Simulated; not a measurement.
# Tm4Se4O4S, r2SCAN: a self-consistent calculation at fixed positions

Program: an electronic-structure code (development build), plane waves with its own PAW datasets. The cell is a crystal's, with a point defect. It was generated, and needn't be a real material.

## Input

Lengths are in Å, energies in eV and positions fractional. Keys for the starting density, mixing and convergence are left out.

```yaml
crystal:
  lattice:
    - [8.163877, 0.09602, -0.018891]
    - [0.04801, 4.144877, 0.007018]
    - [4.06545, 0.060261, 7.005468]
  atoms:
    - { symbol: Tm, position: [0.031266, 0.244126, 0.189251], spin: 2.0 }
    - { symbol: Tm, position: [0.541627, 0.250493, 0.184729], spin: -2.0 }
    - { symbol: Tm, position: [0.460029, 0.744134, 0.813785], spin: 2.0 }
    - { symbol: Tm, position: [0.994909, 0.788475, 0.778913], spin: -2.0 }
    - { symbol: Se, position: [0.306184, 0.275163, 0.643321] }
    - { symbol: Se, position: [0.81039, 0.278389, 0.637371] }
    - { symbol: Se, position: [0.214369, 0.734093, 0.349434] }
    - { symbol: Se, position: [0.703172, 0.782501, 0.356227] }
    - { symbol: O, position: [0.39238, 0.20996, 0.969888] }
    - { symbol: O, position: [0.857313, 0.224363, 0.034869] }
    - { symbol: O, position: [0.122667, 0.741692, 0.001647] }
    - { symbol: O, position: [0.636177, 0.744185, 0.987113] }
    - { symbol: S, position: [0.112895, 0.118738, 0.499215] }
kpoints:
  mp_grid: { grid: [3, 4, 3], shift: [0.0, 0.5, 0.5] }
magnetization:
  spin_polarized: true
scf:
  occupations: { method: fermi_dirac }
hamiltonian:
  pseudopotentials: { kind: paw }
  xc: r2scan
basis:
  ecutwfc: 500
```

## Result

- Free energy: -76796.0706 eV per cell, -5907.3900 eV per atom (its zero depends on the PAW datasets)
- Energy extrapolated to zero smearing: -76795.9379 eV per cell
- Valence electrons: 186
- k-points at the start of the run: 18
- Spin: collinear
- Total spin moment of the cell: about 0.0 μB

Electrons near each atom are the smooth valence density's integral over a sphere (radii in Å: Tm 1.40, Se 1.40, O 0.95, S 1.32). The spheres may overlap, only waves up to 11 Å⁻¹ are summed, and the values aren't ionic charges. The spin moments are the program's own, from other spheres that don't overlap.

| Atom | Electrons | Spin moment, μB |
|---|---|---|
| Tm 1 | 20.60 | 1.82 |
| Tm 2 | 20.61 | -1.82 |
| Tm 3 | 20.63 | 1.86 |
| Tm 4 | 20.74 | -1.73 |
| Se 5 | 15.07 | 0.02 |
| Se 6 | 15.12 | 0.02 |
| Se 7 | 15.61 | 0.03 |
| Se 8 | 14.93 | -0.16 |
| O 9 | 5.62 | 0.04 |
| O 10 | 5.58 | -0.19 |
| O 11 | 5.60 | 0.03 |
| O 12 | 5.58 | -0.04 |
| S 13 | 6.13 | 0.03 |

Long-wave Fourier components of the smooth valence density, as its integral over the cell times exp(-iG·r), in electrons:

| h k l | d, Å | Re | Im |
|---|---|---|---|
| 1 0 0 | 7.070 | 3.61 | -5.57 |
| 1 0 1 | 7.041 | -1.97 | 2.83 |
| 0 0 1 | 7.015 | 9.47 | 0.71 |
| 0 1 0 | 4.144 | 5.89 | -2.72 |
| 2 0 1 | 4.081 | -0.49 | 3.29 |
| 1 0 -1 | 4.066 | -12.7 | 1.57 |
| 1 0 2 | 4.050 | 2.95 | -8.13 |
| 1 1 1 | 3.606 | 3.28 | 4.09 |
| 1 1 0 | 3.604 | 9.59 | -0.10 |
| 0 1 1 | 3.573 | -25.1 | -1.15 |
| 0 1 -1 | 3.562 | 28.3 | 0.97 |
| 1 -1 0 | 3.547 | 1.46 | 3.62 |
| 1 -1 1 | 3.538 | 1.37 | 3.72 |
| 2 0 0 | 3.535 | 23.6 | -4.95 |

This state isn't known to be the ground state. An open f shell has many self-consistent states, and a run often ends in a higher one.
